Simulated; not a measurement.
# O4H2Pd2, r2SCAN +U with spin-orbit coupling: a self-consistent calculation at fixed positions

Program: an electronic-structure code (development build), plane waves with its own PAW datasets. The cell is a known structure type with other elements put in, at an estimated volume. It was generated, and needn't be a real material.

## Input

Lengths are in Å, energies in eV and positions fractional. Keys for the starting density, mixing and convergence are left out.

```yaml
crystal:
  lattice:
    - [3.024251, 0.0, 0.0]
    - [0.0, 3.024251, 0.0]
    - [0.0, 0.0, 6.27546]
  atoms:
    - { symbol: O, position: [0.75, 0.25, 0.0] }
    - { symbol: O, position: [0.25, 0.75, 0.0] }
    - { symbol: H, position: [0.25, 0.25, 0.6598] }
    - { symbol: H, position: [0.75, 0.75, 0.3402] }
    - { symbol: Pd, position: [0.25, 0.25, 0.0768], spin: 1, spin_axis: [0.0, 0.0, 1.0] }
    - { symbol: Pd, position: [0.75, 0.75, 0.9232], spin: -1, spin_axis: [0.0, 0.0, 1.0] }
    - { symbol: O, position: [0.25, 0.25, 0.3188] }
    - { symbol: O, position: [0.75, 0.75, 0.6812] }
kpoints:
  mp_grid: { grid: [6, 6, 3], shift: [0.5, 0.5, 0.5] }
magnetization:
  noncollinear: true
  spin_orbit: true
scf:
  occupations: { method: fermi_dirac }
hamiltonian:
  pseudopotentials: { kind: paw_fr }
  xc: r2scan
  hubbard:
    projectors: all-electron-ortho-atomic
    sites: [{ species: Pd, l: d, u_eff: 1.23 }]
basis:
  ecutwfc: 500
```

## Result

- Free energy: -16204.1343 eV per cell, -2025.5168 eV per atom (its zero depends on the PAW datasets)
- Energy extrapolated to zero smearing: -16204.0677 eV per cell
- Valence electrons: 62
- k-points at the start of the run: 15
- Spin: spinor wavefunctions, with every site's spin moment under 0.01 μB

Electrons near each atom are the smooth valence density's integral over a sphere (radii in Å: O 0.95, H 0.66, Pd 1.40). The spheres may overlap, only waves up to 11 Å⁻¹ are summed, and the values aren't ionic charges.

| Atom | Electrons |
|---|---|
| O 1 | 7.50 |
| O 2 | 7.50 |
| H 3 | 0.47 |
| H 4 | 0.47 |
| Pd 5 | 24.26 |
| Pd 6 | 24.26 |
| O 7 | 6.07 |
| O 8 | 6.07 |

Eigenvalues of the Hubbard occupation matrices (spin and orbital together):

- Pd 5 4d: 0.58 0.58 0.72 0.72 0.90 0.90 0.91 0.91 0.97 0.97
- Pd 6 4d: 0.58 0.58 0.72 0.72 0.90 0.90 0.91 0.91 0.97 0.97

Long-wave Fourier components of the smooth valence density, as its integral over the cell times exp(-iG·r), in electrons:

| h k l | d, Å | Re | Im |
|---|---|---|---|
| 0 0 1 | 6.276 | 33.5 | 0.00 |
| 0 0 2 | 3.138 | 16.3 | 0.00 |
| 0 1 1 | 2.724 | -16.3 | 0.00 |
| 0 1 -1 | 2.724 | 16.3 | 0.00 |
| 1 0 1 | 2.724 | -16.3 | 0.00 |
| 1 0 -1 | 2.724 | 16.3 | 0.00 |
| 0 1 2 | 2.178 | -9.30 | 0.00 |
| 0 1 -2 | 2.178 | 9.30 | 0.00 |
| 1 0 2 | 2.178 | -9.30 | 0.00 |
| 1 0 -2 | 2.178 | 9.30 | 0.00 |
| 1 1 0 | 2.139 | -16.9 | 0.00 |
| 1 -1 0 | 2.139 | 16.9 | 0.00 |
| 0 0 3 | 2.092 | 15.9 | 0.00 |
| 1 1 1 | 2.024 | -4.26 | 0.00 |

This state isn't known to be the ground state.
